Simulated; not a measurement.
# Ru2Sn8Mg2, PBE: a self-consistent calculation at fixed positions

Program: an electronic-structure code (development build), plane waves with its own PAW datasets. The cell is strained, with displaced atoms. It was generated, and needn't be a real material.

## Input

Lengths are in Å, energies in eV and positions fractional. Keys for the starting density, mixing and convergence are left out.

```yaml
crystal:
  lattice:
    - [-0.038077, 6.763115, -0.008636]
    - [6.782773, -0.038077, -0.115467]
    - [3.468023, 3.369675, -5.742721]
  atoms:
    - { symbol: Ru, position: [0.246707, 0.212552, 0.504792] }
    - { symbol: Ru, position: [0.763714, 0.741234, 0.49683] }
    - { symbol: Sn, position: [0.696709, 0.521053, 0.285553] }
    - { symbol: Sn, position: [0.511077, 0.02702, 0.268672] }
    - { symbol: Sn, position: [0.006359, 0.19367, 0.283894] }
    - { symbol: Sn, position: [0.215178, 0.710206, 0.283504] }
    - { symbol: Sn, position: [0.777068, 0.267295, 0.721102] }
    - { symbol: Sn, position: [0.981273, 0.788574, 0.7292] }
    - { symbol: Sn, position: [0.484273, 0.986832, 0.705929] }
    - { symbol: Sn, position: [0.291969, 0.484428, 0.725033] }
    - { symbol: Mg, position: [0.981954, 0.979011, 0.013181] }
    - { symbol: Mg, position: [0.473379, 0.48657, 0.021052] }
kpoints:
  mp_grid: { grid: [3, 3, 3], shift: [0.5, 0.0, 0.5] }
magnetization:
  spin_polarized: false
scf:
  occupations: { method: fermi_dirac }
  lower_state_search: "off"
hamiltonian:
  pseudopotentials: { kind: paw }
  xc: pbe
basis:
  ecutwfc: 420
```

## Result

- Free energy: -63800.2681 eV per cell, -5316.6890 eV per atom (its zero depends on the PAW datasets)
- Energy extrapolated to zero smearing: -63800.2069 eV per cell
- Valence electrons: 164
- k-points at the start of the run: 14
- Spin: not polarised

Electrons near each atom are the smooth valence density's integral over a sphere (radii in Å: Ru 1.40, Sn 1.40, Mg 1.40). The spheres may overlap, only waves up to 11 Å⁻¹ are summed, and the values aren't ionic charges.

| Atom | Electrons |
|---|---|
| Ru 1 | 15.20 |
| Ru 2 | 15.12 |
| Sn 3 | 12.31 |
| Sn 4 | 12.34 |
| Sn 5 | 12.32 |
| Sn 6 | 12.28 |
| Sn 7 | 12.28 |
| Sn 8 | 12.34 |
| Sn 9 | 12.34 |
| Sn 10 | 12.26 |
| Mg 11 | 9.06 |
| Mg 12 | 9.04 |

Long-wave Fourier components of the smooth valence density, as its integral over the cell times exp(-iG·r), in electrons:

| h k l | d, Å | Re | Im |
|---|---|---|---|
| 0 1 1 | 5.910 | -2.08 | 0.96 |
| 1 0 1 | 5.818 | -0.26 | 0.45 |
| 1 0 0 | 5.803 | -0.82 | -0.09 |
| 0 1 0 | 5.736 | 5.08 | 0.27 |
| 0 0 1 | 5.678 | -27.7 | -1.75 |
| 1 -1 0 | 4.815 | 15.5 | -4.02 |
| 1 1 1 | 4.761 | 11.1 | 5.04 |
| 1 -1 -1 | 3.713 | -1.84 | 6.82 |
| 1 1 2 | 3.696 | -4.59 | -1.20 |
| 1 -1 1 | 3.633 | -2.93 | 1.88 |
| 1 1 0 | 3.603 | -0.77 | 3.91 |
| 0 2 1 | 3.390 | 9.88 | 7.32 |
| 2 0 1 | 3.381 | 13.4 | -0.23 |
| 0 1 2 | 3.354 | -1.70 | -2.09 |

This state isn't known to be the ground state.
